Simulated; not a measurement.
# MgOHF, PBE: a self-consistent calculation at fixed positions

Program: an electronic-structure code (development build), plane waves with its own PAW datasets. The system is an isolated atom, molecule or cluster in a periodic box.

## Input

Lengths are in Å, energies in eV and positions fractional. Keys for the starting density, mixing and convergence are left out.

```yaml
crystal:
  lattice:
    - [9.71696, 0.0, 0.0]
    - [0.0, 11.946847, 0.0]
    - [0.0, 0.0, 10.233883]
  atoms:
    - { symbol: Mg, position: [0.499550121, 0.510996039, 0.538676619] }
    - { symbol: O, position: [0.416455791, 0.372639171, 0.466035558] }
    - { symbol: H, position: [0.475778104, 0.338724033, 0.395420206] }
    - { symbol: F, position: [0.583544209, 0.661275967, 0.604579794] }
kpoints:
  mp_grid: { grid: [1, 1, 1], shift: [0.0, 0.0, 0.0] }
magnetization:
  spin_polarized: false
scf:
  occupations: { method: fermi_dirac }
  lower_state_search: "off"
hamiltonian:
  pseudopotentials: { kind: paw }
  xc: pbe
basis:
  ecutwfc: 420
```

## Result

- Free energy: -3315.4745 eV per cell, -828.8686 eV per atom (its zero depends on the PAW datasets)
- Energy extrapolated to zero smearing: -3315.4745 eV per cell
- Valence electrons: 24
- k-points at the start of the run: 1
- Spin: not polarised

Electrons near each atom are the smooth valence density's integral over a sphere (radii in Å: Mg 1.40, O 0.95, H 0.66, F 0.96). The spheres may overlap, only waves up to 11 Å⁻¹ are summed, and the values aren't ionic charges.

| Atom | Electrons |
|---|---|
| Mg 1 | 8.87 |
| O 2 | 5.72 |
| H 3 | 0.95 |
| F 4 | 6.61 |

Long-wave Fourier components of the smooth valence density, as its integral over the cell times exp(-iG·r), in electrons:

| h k l | d, Å | Re | Im |
|---|---|---|---|
| 0 1 0 | 11.947 | -17.6 | 1.59 |
| 0 0 1 | 10.234 | -21.2 | 4.76 |
| 1 0 0 | 9.717 | -21.3 | 0.33 |
| 0 1 1 | 7.772 | 10.7 | -3.67 |
| 0 1 -1 | 7.772 | 21.1 | 2.68 |
| 1 1 0 | 7.538 | 10.5 | -1.02 |
| 1 -1 0 | 7.538 | 21.4 | 1.73 |
| 1 0 1 | 7.047 | 16.0 | -3.94 |
| 1 0 -1 | 7.047 | 21.9 | 4.56 |
| 1 1 1 | 6.069 | -3.86 | 1.45 |
| 1 1 -1 | 6.069 | -16.0 | -1.83 |
| 1 -1 1 | 6.069 | -21.8 | 3.10 |
| 1 -1 -1 | 6.069 | -16.3 | -5.35 |
| 0 2 0 | 5.973 | 4.68 | -0.72 |

This state isn't known to be the ground state.
